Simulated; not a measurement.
# La2S2F2, r2SCAN: a self-consistent calculation at fixed positions

Program: an electronic-structure code (development build), plane waves with its own PAW datasets. The cell is strained, with displaced atoms. It was generated, and needn't be a real material.

## Input

Lengths are in Å, energies in eV and positions fractional. Keys for the starting density, mixing and convergence are left out.

```yaml
crystal:
  lattice:
    - [4.105504, 0.004429, -0.044056]
    - [0.004429, 3.964062, -0.06345]
    - [-0.076307, -0.1099, 7.199999]
  atoms:
    - { symbol: La, position: [0.228591, 0.229172, 0.239372] }
    - { symbol: La, position: [0.747867, 0.739613, 0.774099] }
    - { symbol: S, position: [0.260601, 0.255373, 0.661591] }
    - { symbol: S, position: [0.758902, 0.737872, 0.335034] }
    - { symbol: F, position: [0.738888, 0.256553, 0.998578] }
    - { symbol: F, position: [0.241383, 0.764102, 0.001145] }
kpoints:
  mp_grid: { grid: [5, 5, 3], shift: [0.5, 0.0, 0.0] }
magnetization:
  spin_polarized: false
scf:
  occupations: { method: fermi_dirac, width: 0.0628 }
  lower_state_search: "off"
hamiltonian:
  pseudopotentials: { kind: paw }
  xc: r2scan
basis:
  ecutwfc: 500
```

## Result

- Free energy: -15975.2186 eV per cell, -2662.5364 eV per atom (its zero depends on the PAW datasets)
- Energy extrapolated to zero smearing: -15975.2186 eV per cell
- Valence electrons: 48
- k-points at the start of the run: 38
- Spin: not polarised

Electrons near each atom are the smooth valence density's integral over a sphere (radii in Å: La 1.40, S 1.32, F 0.96). The spheres may overlap, only waves up to 11 Å⁻¹ are summed, and the values aren't ionic charges.

| Atom | Electrons |
|---|---|
| La 1 | 8.08 |
| La 2 | 8.07 |
| S 3 | 5.43 |
| S 4 | 5.44 |
| F 5 | 6.74 |
| F 6 | 6.74 |

Long-wave Fourier components of the smooth valence density, as its integral over the cell times exp(-iG·r), in electrons:

| h k l | d, Å | Re | Im |
|---|---|---|---|
| 0 0 1 | 7.196 | 9.87 | -0.13 |
| 1 0 0 | 4.105 | 0.59 | 0.04 |
| 0 1 0 | 3.963 | 0.23 | 0.00 |
| 1 0 -1 | 3.599 | 4.23 | 1.66 |
| 0 0 2 | 3.598 | -1.43 | 0.81 |
| 1 0 1 | 3.533 | -4.20 | -0.65 |
| 0 1 -1 | 3.518 | 4.43 | 1.34 |
| 0 1 1 | 3.426 | -3.34 | -0.38 |
| 1 1 0 | 2.853 | -1.34 | -1.05 |
| 1 -1 0 | 2.849 | 1.52 | -1.95 |
| 1 0 -2 | 2.735 | 5.11 | -0.18 |
| 0 1 -2 | 2.706 | 5.26 | 0.20 |
| 1 1 -1 | 2.687 | 12.7 | -0.22 |
| 1 0 2 | 2.678 | -5.81 | 0.17 |

This state isn't known to be the ground state.
